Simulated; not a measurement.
# W2BiCuO8, LDA: a self-consistent calculation at fixed positions

Program: an electronic-structure code (development build), plane waves with its own PAW datasets. The cell is disordered. It was generated, and needn't be a real material.

## Input

Lengths are in Å, energies in eV and positions fractional. Keys for the starting density, mixing and convergence are left out.

```yaml
crystal:
  lattice:
    - [6.149666, -1.023618, -0.191372]
    - [0.222873, 5.964608, -0.921161]
    - [-0.880247, -0.76838, 4.944244]
  atoms:
    - { symbol: W, position: [0.573239, 0.607739, 0.727441] }
    - { symbol: W, position: [0.878628, 0.265576, 0.33379] }
    - { symbol: Bi, position: [0.343744, 0.131971, 0.250255] }
    - { symbol: Cu, position: [0.069697, 0.691056, 0.880994] }
    - { symbol: O, position: [0.22008, 0.351048, 0.753922] }
    - { symbol: O, position: [0.560344, 0.452326, 0.141575] }
    - { symbol: O, position: [0.105627, 0.020788, 0.602239] }
    - { symbol: O, position: [0.430522, 0.157912, 0.799995] }
    - { symbol: O, position: [0.01351, 0.70072, 0.346338] }
    - { symbol: O, position: [0.568045, 0.951008, 0.54348] }
    - { symbol: O, position: [0.370506, 0.678621, 0.246468] }
    - { symbol: O, position: [0.740269, 0.246304, 0.808469] }
kpoints:
  mp_grid: { grid: [3, 3, 4], shift: [0.5, 0.0, 0.0] }
magnetization:
  spin_polarized: false
scf:
  occupations: { method: fermi_dirac, width: 0.099 }
  lower_state_search: "off"
hamiltonian:
  pseudopotentials: { kind: paw }
  xc: lda
basis:
  ecutwfc: 420
```

## Result

- Free energy: -43305.7850 eV per cell, -3608.8154 eV per atom (its zero depends on the PAW datasets)
- Energy extrapolated to zero smearing: -43305.5743 eV per cell
- Valence electrons: 110
- k-points at the start of the run: 19
- Spin: not polarised

Electrons near each atom are the smooth valence density's integral over a sphere (radii in Å: W 1.40, Bi 1.40, Cu 1.40, O 0.95). The spheres may overlap, only waves up to 11 Å⁻¹ are summed, and the values aren't ionic charges.

| Atom | Electrons |
|---|---|
| W 1 | 11.62 |
| W 2 | 11.65 |
| Bi 3 | 12.61 |
| Cu 4 | 18.05 |
| O 5 | 5.34 |
| O 6 | 5.34 |
| O 7 | 5.26 |
| O 8 | 5.30 |
| O 9 | 5.24 |
| O 10 | 5.30 |
| O 11 | 5.25 |
| O 12 | 5.29 |

Long-wave Fourier components of the smooth valence density, as the integral over the cell of the density times exp(-iG·r), in electrons:

| h k l | d, Å | Re | Im |
|---|---|---|---|
| 1 0 0 | 6.033 | -1.20 | -10.4 |
| 0 1 0 | 5.653 | -6.88 | -1.74 |
| 0 0 1 | 4.716 | 0.37 | 7.58 |
| 1 -1 0 | 4.571 | -8.82 | -17.3 |
| 0 1 -1 | 4.416 | -0.61 | 14.1 |
| 1 0 -1 | 4.202 | 3.82 | -7.98 |
| 1 1 0 | 3.788 | 4.11 | 4.43 |
| 1 1 -1 | 3.680 | 14.5 | 17.5 |
| 1 -1 1 | 3.458 | -2.98 | -8.72 |
| 1 0 1 | 3.366 | 1.89 | -2.86 |
| 0 1 1 | 3.143 | -20.2 | 2.02 |
| 1 -1 -1 | 3.131 | -6.26 | -14.7 |
| 2 0 0 | 3.016 | 16.3 | -8.08 |
| 2 -1 0 | 2.894 | -28.1 | -12.4 |

This state isn't known to be the ground state.
